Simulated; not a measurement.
# PdN3Ti, r2SCAN with spin-orbit coupling: a self-consistent calculation at fixed positions

Program: an electronic-structure code (development build), plane waves with its own PAW datasets. The cell is a crystal's, with a point defect. It was generated, and needn't be a real material.

## Input

Lengths are in Å, energies in eV and positions fractional. Keys for the starting density, mixing and convergence are left out.

```yaml
crystal:
  lattice:
    - [3.654073, -0.001823, 0.000571]
    - [-0.001823, 3.643296, -0.001499]
    - [0.000571, -0.001499, 3.65908]
  atoms:
    - { symbol: Pd, position: [0.997245, 0.996031, 0.995943] }
    - { symbol: "N", position: [0.503615, 0.507625, 0.504314] }
    - { symbol: "N", position: [0.000234, 0.494077, 0.50317] }
    - { symbol: "N", position: [0.508238, 0.001187, 0.500336] }
    - { symbol: Ti, position: [0.496752, 0.505688, 0.001696] }
kpoints:
  mp_grid: { grid: [5, 5, 5], shift: [0.0, 0.0, 0.0] }
magnetization:
  noncollinear: true
  spin_orbit: true
scf:
  occupations: { method: methfessel_paxton, width: 0.0273 }
hamiltonian:
  pseudopotentials: { kind: paw_fr }
  xc: r2scan
basis:
  ecutwfc: 500
```

## Result

- Free energy: -10628.8889 eV per cell, -2125.7778 eV per atom (its zero depends on the PAW datasets)
- Energy extrapolated to zero smearing: -10628.8889 eV per cell
- Valence electrons: 45
- k-points at the start of the run: 63
- Spin: spinor wavefunctions, with every site's spin moment under 0.01 μB

Electrons near each atom are the smooth valence density's integral over a sphere (radii in Å: Pd 1.40, N 1.02, Ti 1.40). The spheres may overlap, only waves up to 11 Å⁻¹ are summed, and the values aren't ionic charges.

| Atom | Electrons |
|---|---|
| Pd 1 | 17.38 |
| N 2 | 5.13 |
| N 3 | 4.57 |
| N 4 | 4.57 |
| Ti 5 | 11.86 |

Long-wave Fourier components of the smooth valence density, as its integral over the cell times exp(-iG·r), in electrons:

| h k l | d, Å | Re | Im |
|---|---|---|---|
| 0 0 1 | 3.659 | 10.3 | 0.43 |
| 1 0 0 | 3.654 | 1.27 | 0.32 |
| 0 1 0 | 3.643 | 1.27 | 0.64 |
| 1 0 1 | 2.586 | 6.70 | 0.15 |
| 1 0 -1 | 2.585 | 6.72 | -0.45 |
| 0 1 -1 | 2.583 | 6.71 | 0.30 |
| 1 -1 0 | 2.581 | 13.8 | 0.59 |
| 0 1 1 | 2.581 | 6.69 | 0.69 |
| 1 1 0 | 2.579 | 13.8 | 0.20 |
| 1 -1 1 | 2.110 | 15.2 | 0.16 |
| 1 -1 -1 | 2.108 | 15.2 | -0.17 |
| 1 1 -1 | 2.108 | 15.2 | 0.19 |
| 1 1 1 | 2.107 | 15.2 | 0.53 |
| 0 0 2 | 1.829 | 15.4 | 0.08 |

A later search on this cell and these settings reached a state 1.7 meV per atom lower, so the state above isn't the ground state.
